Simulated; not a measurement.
# KH3, CAM-B3LYP: a self-consistent calculation at fixed positions

Program: an electronic-structure code (development build), plane waves with its own PAW datasets. The system is an isolated atom, molecule or cluster in a periodic box.

## Input

Lengths are in Å, energies in eV and positions fractional. Keys for the starting density, mixing and convergence are left out.

```yaml
crystal:
  lattice:
    - [15.986944, 0.0, 0.0]
    - [0.0, 15.986944, 0.0]
    - [0.0, 0.0, 15.986944]
  atoms:
    - { symbol: K, position: [0.5, 0.5, 0.5] }
    - { symbol: H, position: [0.643919599, 0.5, 0.5] }
    - { symbol: H, position: [0.428040201, 0.624638029, 0.5] }
    - { symbol: H, position: [0.428040201, 0.375361971, 0.5] }
kpoints:
  mp_grid: { grid: [1, 1, 1], shift: [0, 0, 0] }
magnetization:
  spin_polarized: false
scf:
  occupations: { method: cold, width: 0.1544 }
hamiltonian:
  pseudopotentials: { kind: paw }
  xc: cam_b3lyp
basis:
  ecutwfc: 420
```

## Result

- Free energy: -1583.0749 eV per cell, -395.7687 eV per atom (its zero depends on the PAW datasets)
- Valence electrons: 12
- k-points at the start of the run: 1
- Spin: not polarised

Electrons near each atom are the smooth valence density's integral over a sphere (radii in Å: K 1.40, H 0.66). The spheres may overlap, only waves up to 11 Å⁻¹ are summed, and the values aren't ionic charges.

| Atom | Electrons |
|---|---|
| K 1 | 7.85 |
| H 2 | 0.52 |
| H 3 | 0.47 |
| H 4 | 0.47 |

Long-wave Fourier components of the smooth valence density, as its integral over the cell times exp(-iG·r), in electrons:

| h k l | d, Å | Re | Im |
|---|---|---|---|
| 0 0 1 | 15.987 | -11.7 | 0.00 |
| 0 1 0 | 15.987 | -11.1 | 0.00 |
| 1 0 0 | 15.987 | -11.0 | 0.05 |
| 0 1 1 | 11.305 | 10.9 | 0.00 |
| 0 1 -1 | 11.305 | 10.9 | 0.00 |
| 1 0 1 | 11.305 | 10.8 | -0.04 |
| 1 0 -1 | 11.305 | 10.8 | -0.04 |
| 1 1 0 | 11.305 | 10.2 | -0.32 |
| 1 -1 0 | 11.305 | 10.2 | -0.32 |
| 1 1 1 | 9.230 | -9.99 | 0.31 |
| 1 1 -1 | 9.230 | -9.99 | 0.31 |
| 1 -1 1 | 9.230 | -9.99 | 0.31 |
| 1 -1 -1 | 9.230 | -9.99 | 0.31 |
| 0 0 2 | 7.994 | 11.0 | 0.00 |

This state isn't known to be the ground state.
